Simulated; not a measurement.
# Dy2H6O6, PBE: a self-consistent calculation at fixed positions

Program: an electronic-structure code (development build), plane waves with its own PAW datasets. The cell is strained, with displaced atoms. It was generated, and needn't be a real material.

## Input

Lengths are in Å, energies in eV and positions fractional. Keys for the starting density, mixing and convergence are left out.

```yaml
crystal:
  lattice:
    - [6.212376, 0.052575, 0.056345]
    - [-3.060657, 5.511477, 0.069729]
    - [0.032063, 0.064328, 3.58568]
  atoms:
    - { symbol: Dy, position: [0.341239, 0.67573, 0.232207] }
    - { symbol: Dy, position: [0.657913, 0.325209, 0.750145] }
    - { symbol: H, position: [0.295198, 0.162511, 0.252761] }
    - { symbol: H, position: [0.148856, 0.29268, 0.747208] }
    - { symbol: H, position: [0.85217, 0.1235, 0.248645] }
    - { symbol: H, position: [0.699519, 0.847036, 0.731737] }
    - { symbol: H, position: [0.861055, 0.705744, 0.242267] }
    - { symbol: H, position: [0.143558, 0.8788, 0.730712] }
    - { symbol: O, position: [0.387172, 0.313245, 0.231083] }
    - { symbol: O, position: [0.089212, 0.398608, 0.759627] }
    - { symbol: O, position: [0.697236, 0.097485, 0.269896] }
    - { symbol: O, position: [0.605466, 0.692609, 0.722929] }
    - { symbol: O, position: [0.924798, 0.598873, 0.237563] }
    - { symbol: O, position: [0.306408, 0.906837, 0.775111] }
kpoints:
  mp_grid: { grid: [4, 3, 5], shift: [0.0, 0.0, 0.5] }
magnetization:
  spin_polarized: false
scf:
  occupations: { method: fermi_dirac }
  lower_state_search: "off"
hamiltonian:
  pseudopotentials: { kind: paw }
  xc: pbe
basis:
  ecutwfc: 420
```

## Result

- Free energy: -24711.4788 eV per cell, -1765.1056 eV per atom (its zero depends on the PAW datasets)
- Energy extrapolated to zero smearing: -24710.6922 eV per cell
- Valence electrons: 82
- k-points at the start of the run: 31
- Spin: not polarised

Electrons near each atom are the smooth valence density's integral over a sphere (radii in Å: Dy 1.40, H 0.66, O 0.95). The spheres may overlap, only waves up to 11 Å⁻¹ are summed, and the values aren't ionic charges.

| Atom | Electrons |
|---|---|
| Dy 1 | 17.83 |
| Dy 2 | 17.78 |
| H 3 | 1.46 |
| H 4 | 1.24 |
| H 5 | 1.27 |
| H 6 | 1.38 |
| H 7 | 1.17 |
| H 8 | 1.09 |
| O 9 | 5.99 |
| O 10 | 5.90 |
| O 11 | 5.93 |
| O 12 | 5.96 |
| O 13 | 5.88 |
| O 14 | 5.87 |

Long-wave Fourier components of the smooth valence density, as its integral over the cell times exp(-iG·r), in electrons:

| h k l | d, Å | Re | Im |
|---|---|---|---|
| 0 1 0 | 5.535 | -17.8 | -0.12 |
| 1 0 0 | 5.454 | -19.6 | -0.66 |
| 1 -1 0 | 5.380 | -19.1 | 0.56 |
| 0 0 1 | 3.584 | 2.06 | 0.02 |
| 1 1 0 | 3.195 | 15.2 | 0.32 |
| 1 -2 0 | 3.150 | 15.1 | 0.36 |
| 2 -1 0 | 3.106 | 14.0 | -0.61 |
| 0 1 1 | 3.058 | 12.8 | 0.90 |
| 1 0 1 | 3.041 | -13.4 | -3.73 |
| 1 -1 -1 | 2.985 | -15.0 | -0.64 |
| 1 -1 1 | 2.980 | 12.4 | 0.05 |
| 0 1 -1 | 2.961 | -14.6 | 0.55 |
| 1 0 -1 | 2.951 | 12.9 | -2.66 |
| 0 2 0 | 2.767 | -15.9 | 0.28 |

This state isn't known to be the ground state.
